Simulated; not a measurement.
# Co2Nb2O8, r2SCAN: a self-consistent calculation at fixed positions

Program: an electronic-structure code (development build), plane waves with its own PAW datasets. The cell is a slab in vacuum. It was generated, and needn't be a real material.

## Input

Lengths are in Å, energies in eV and positions fractional. Keys for the starting density, mixing and convergence are left out.

```yaml
crystal:
  lattice:
    - [3.76353, 0.0, 0.0]
    - [1.998463, -7.417145, 0.0]
    - [0.0, 0.0, 21.26480047]
  atoms:
    - { symbol: Co, position: [0.149821, 0.163899, 0.3997216] }
    - { symbol: Co, position: [0.538304, 0.399027, 0.6002784] }
    - { symbol: Nb, position: [0.974306, 0.573334, 0.49499984] }
    - { symbol: Nb, position: [0.726967, 0.015956, 0.51255429] }
    - { symbol: O, position: [0.004667, 0.468084, 0.59487761] }
    - { symbol: O, position: [0.730589, 0.075049, 0.41120295] }
    - { symbol: O, position: [0.234997, 0.030388, 0.48757525] }
    - { symbol: O, position: [0.456797, 0.576348, 0.51862051] }
    - { symbol: O, position: [0.858272, 0.80259, 0.57198025] }
    - { symbol: O, position: [0.899439, 0.763533, 0.44329536] }
    - { symbol: O, position: [0.047435, 0.375936, 0.44596051] }
    - { symbol: O, position: [0.646716, 0.207637, 0.56251811] }
kpoints:
  mp_grid: { grid: [5, 3, 1], shift: [0.5, 0.5, 0.0] }
magnetization:
  spin_polarized: false
scf:
  occupations: { method: gaussian, width: 0.1099 }
  lower_state_search: "off"
hamiltonian:
  pseudopotentials: { kind: paw }
  xc: r2scan
efield:
  axis: 3
  dipole_correction: true
  amplitude: -0.128
basis:
  ecutwfc: 500
```

## Result

- Free energy: -23935.3841 eV per cell, -1994.6153 eV per atom (its zero depends on the PAW datasets)
- Energy extrapolated to zero smearing: -23935.3674 eV per cell
- Valence electrons: 108
- k-points at the start of the run: 8
- Spin: not polarised

Electrons near each atom are the smooth valence density's integral over a sphere (radii in Å: Co 1.39, Nb 1.40, O 0.95). The spheres may overlap, only waves up to 11 Å⁻¹ are summed, and the values aren't ionic charges.

| Atom | Electrons |
|---|---|
| Co 1 | 16.62 |
| Co 2 | 17.34 |
| Nb 3 | 12.45 |
| Nb 4 | 12.06 |
| O 5 | 5.61 |
| O 6 | 5.60 |
| O 7 | 5.79 |
| O 8 | 5.79 |
| O 9 | 5.55 |
| O 10 | 5.72 |
| O 11 | 5.79 |
| O 12 | 5.95 |

Long-wave Fourier components of the smooth valence density, as its integral over the cell times exp(-iG·r), in electrons:

| h k l | d, Å | Re | Im |
|---|---|---|---|
| 0 0 1 | 21.265 | -96.8 | 1.90 |
| 0 0 2 | 10.632 | 67.3 | -3.05 |
| 0 1 0 | 7.417 | -3.68 | -19.4 |
| 0 0 3 | 7.088 | -30.4 | 3.06 |
| 0 1 1 | 7.003 | -0.24 | -0.58 |
| 0 1 -1 | 7.003 | 5.67 | 30.0 |
| 0 1 2 | 6.083 | 4.34 | 21.3 |
| 0 1 -2 | 6.083 | -4.93 | -26.7 |
| 0 0 4 | 5.316 | -1.72 | -2.01 |
| 0 1 3 | 5.125 | -6.80 | -34.0 |
| 0 1 -3 | 5.125 | 1.89 | 11.1 |
| 0 1 4 | 4.321 | 6.53 | 33.9 |
| 0 1 -4 | 4.321 | 2.06 | 10.1 |
| 0 0 5 | 4.253 | 19.8 | 0.42 |

This state isn't known to be the ground state.
